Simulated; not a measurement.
# Mn2S6P2, PBE: a self-consistent calculation at fixed positions

Program: an electronic-structure code (development build), plane waves with its own PAW datasets. The cell is a known structure type with other elements put in, at an estimated volume. It was generated, and needn't be a real material.

## Input

Lengths are in Å, energies in eV and positions fractional. Keys for the starting density, mixing and convergence are left out.

```yaml
crystal:
  lattice:
    - [5.89109949, 0.0, 0.0]
    - [2.94554974, -5.10628169, 0.0]
    - [1.96967336, 0.0, -6.37873961]
  atoms:
    - { symbol: Mn, position: [0.333, 0.334, 0.0] }
    - { symbol: Mn, position: [0.667, 0.666, 0.0] }
    - { symbol: S, position: [0.751, 0.0, 0.753] }
    - { symbol: S, position: [0.249, 0.0, 0.247] }
    - { symbol: P, position: [0.057, 0.0, 0.829] }
    - { symbol: P, position: [0.943, 0.0, 0.171] }
    - { symbol: S, position: [0.414, 0.668, 0.752] }
    - { symbol: S, position: [0.918, 0.668, 0.248] }
    - { symbol: S, position: [0.586, 0.332, 0.248] }
    - { symbol: S, position: [0.082, 0.332, 0.752] }
  symmetry: { detect: false, time_reversal: true }
kpoints:
  mp_grid: { grid: [4, 4, 3], shift: [0.0, 0.0, 0.0] }
magnetization:
  spin_polarized: true
scf:
  occupations: { method: fermi_dirac }
  lower_state_search: "off"
hamiltonian:
  pseudopotentials: { kind: paw }
  xc: pbe
basis:
  ecutwfc: 420
```

## Result

- Free energy: -14725.1279 eV per cell, -1472.5128 eV per atom (its zero depends on the PAW datasets)
- Energy extrapolated to zero smearing: -14725.1245 eV per cell
- Valence electrons: 76
- k-points at the start of the run: 26
- Spin: collinear
- Total spin moment of the cell: about 0.0 μB

Electrons near each atom are the smooth valence density's integral over a sphere (radii in Å: Mn 1.40, S 1.32, P 1.39). The spheres may overlap, only waves up to 11 Å⁻¹ are summed, and the values aren't ionic charges. The spin moments are the program's own, from other spheres that don't overlap.

| Atom | Electrons | Spin moment, μB |
|---|---|---|
| Mn 1 | 14.16 | -4.03 |
| Mn 2 | 14.16 | 4.03 |
| S 3 | 5.53 | 0.00 |
| S 4 | 5.53 | 0.00 |
| P 5 | 5.66 | 0.00 |
| P 6 | 5.66 | 0.00 |
| S 7 | 5.52 | 0.00 |
| S 8 | 5.52 | 0.00 |
| S 9 | 5.52 | 0.00 |
| S 10 | 5.52 | 0.00 |

Long-wave Fourier components of the smooth valence density, as its integral over the cell times exp(-iG·r), in electrons:

| h k l | d, Å | Re | Im |
|---|---|---|---|
| 0 0 1 | 6.379 | 31.2 | 0.00 |
| 0 1 0 | 5.106 | -6.09 | 0.00 |
| 1 0 0 | 4.930 | -6.37 | 0.00 |
| 1 1 0 | 4.930 | -6.37 | 0.00 |
| 1 0 1 | 4.504 | -7.68 | 0.00 |
| 1 1 1 | 4.504 | -7.68 | 0.00 |
| 0 1 1 | 3.986 | -9.30 | 0.00 |
| 0 1 -1 | 3.986 | -9.30 | 0.00 |
| 1 0 -1 | 3.489 | -10.5 | 0.00 |
| 1 1 -1 | 3.489 | -10.5 | 0.00 |
| 0 0 2 | 3.189 | 2.36 | 0.00 |
| 1 0 2 | 3.063 | -11.3 | 0.00 |
| 1 1 2 | 3.063 | -11.3 | 0.00 |
| 1 -1 0 | 2.913 | 23.2 | 0.00 |

This state isn't known to be the ground state.
